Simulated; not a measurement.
# Na2H6SnN6In, PBE: a self-consistent calculation at fixed positions

Program: an electronic-structure code (development build), plane waves with its own PAW datasets. The cell is a crystal's, with a point defect. It was generated, and needn't be a real material.

## Input

Lengths are in Å, energies in eV and positions fractional. Keys for the starting density, mixing and convergence are left out.

```yaml
crystal:
  lattice:
    - [3.16443, 1.811089, 4.979824]
    - [-3.171605, 1.747243, 5.007525]
    - [-0.05888, -3.860275, 5.103335]
  atoms:
    - { symbol: Na, position: [0.332258, 0.325712, 0.339394] }
    - { symbol: Na, position: [0.669517, 0.671493, 0.659963] }
    - { symbol: H, position: [0.402844, 0.172707, 0.867225] }
    - { symbol: H, position: [0.858125, 0.411194, 0.174536] }
    - { symbol: H, position: [0.175035, 0.854042, 0.410625] }
    - { symbol: H, position: [0.589628, 0.830777, 0.136175] }
    - { symbol: H, position: [0.144341, 0.589139, 0.824808] }
    - { symbol: H, position: [0.827807, 0.141683, 0.584446] }
    - { symbol: Sn, position: [0.003126, 0.000335, 0.996698] }
    - { symbol: "N", position: [0.364494, 0.084443, 0.791138] }
    - { symbol: "N", position: [0.788245, 0.37219, 0.081681] }
    - { symbol: "N", position: [0.08499, 0.787563, 0.374819] }
    - { symbol: "N", position: [0.624175, 0.917752, 0.20865] }
    - { symbol: "N", position: [0.213333, 0.630137, 0.917889] }
    - { symbol: "N", position: [0.910506, 0.207816, 0.636849] }
    - { symbol: In, position: [0.093127, 0.380804, 0.947056] }
kpoints:
  mp_grid: { grid: [4, 4, 4], shift: [0.0, 0.0, 0.0] }
magnetization:
  spin_polarized: false
scf:
  occupations: { method: fermi_dirac }
  lower_state_search: "off"
hamiltonian:
  pseudopotentials: { kind: paw }
  xc: pbe
basis:
  ecutwfc: 420
```

## Result

- Free energy: -16976.3959 eV per cell, -1061.0247 eV per atom (its zero depends on the PAW datasets)
- Energy extrapolated to zero smearing: -16976.2441 eV per cell
- Valence electrons: 81
- k-points at the start of the run: 36
- Spin: not polarised

Electrons near each atom are the smooth valence density's integral over a sphere (radii in Å: Na 1.40, H 0.66, Sn 1.40, N 1.02, In 1.40). The spheres may overlap, only waves up to 11 Å⁻¹ are summed, and the values aren't ionic charges.

| Atom | Electrons |
|---|---|
| Na 1 | 8.29 |
| Na 2 | 8.28 |
| H 3 | 1.00 |
| H 4 | 1.07 |
| H 5 | 1.05 |
| H 6 | 1.01 |
| H 7 | 1.32 |
| H 8 | 0.97 |
| Sn 9 | 12.47 |
| N 10 | 4.98 |
| N 11 | 5.36 |
| N 12 | 4.85 |
| N 13 | 4.82 |
| N 14 | 5.09 |
| N 15 | 4.82 |
| In 16 | 13.56 |

Long-wave Fourier components of the smooth valence density, as its integral over the cell times exp(-iG·r), in electrons:

| h k l | d, Å | Re | Im |
|---|---|---|---|
| 0 0 1 | 5.348 | 17.2 | 3.86 |
| 1 0 0 | 5.180 | 16.0 | -6.07 |
| 0 1 0 | 5.128 | 0.38 | -7.07 |
| 1 1 1 | 5.027 | 14.5 | -4.87 |
| 0 1 1 | 4.538 | 0.76 | -8.65 |
| 1 0 1 | 4.457 | 14.7 | -2.07 |
| 1 1 0 | 4.431 | -4.80 | -1.93 |
| 1 0 -1 | 3.260 | 15.6 | -7.09 |
| 0 1 -1 | 3.204 | 3.44 | -3.64 |
| 1 1 2 | 3.192 | -6.31 | -5.32 |
| 1 -1 0 | 3.167 | 8.63 | 7.14 |
| 1 2 1 | 3.088 | 2.00 | 7.07 |
| 2 1 1 | 3.084 | -8.13 | 0.08 |
| 0 1 2 | 2.784 | 3.85 | -6.07 |

This state isn't known to be the ground state.
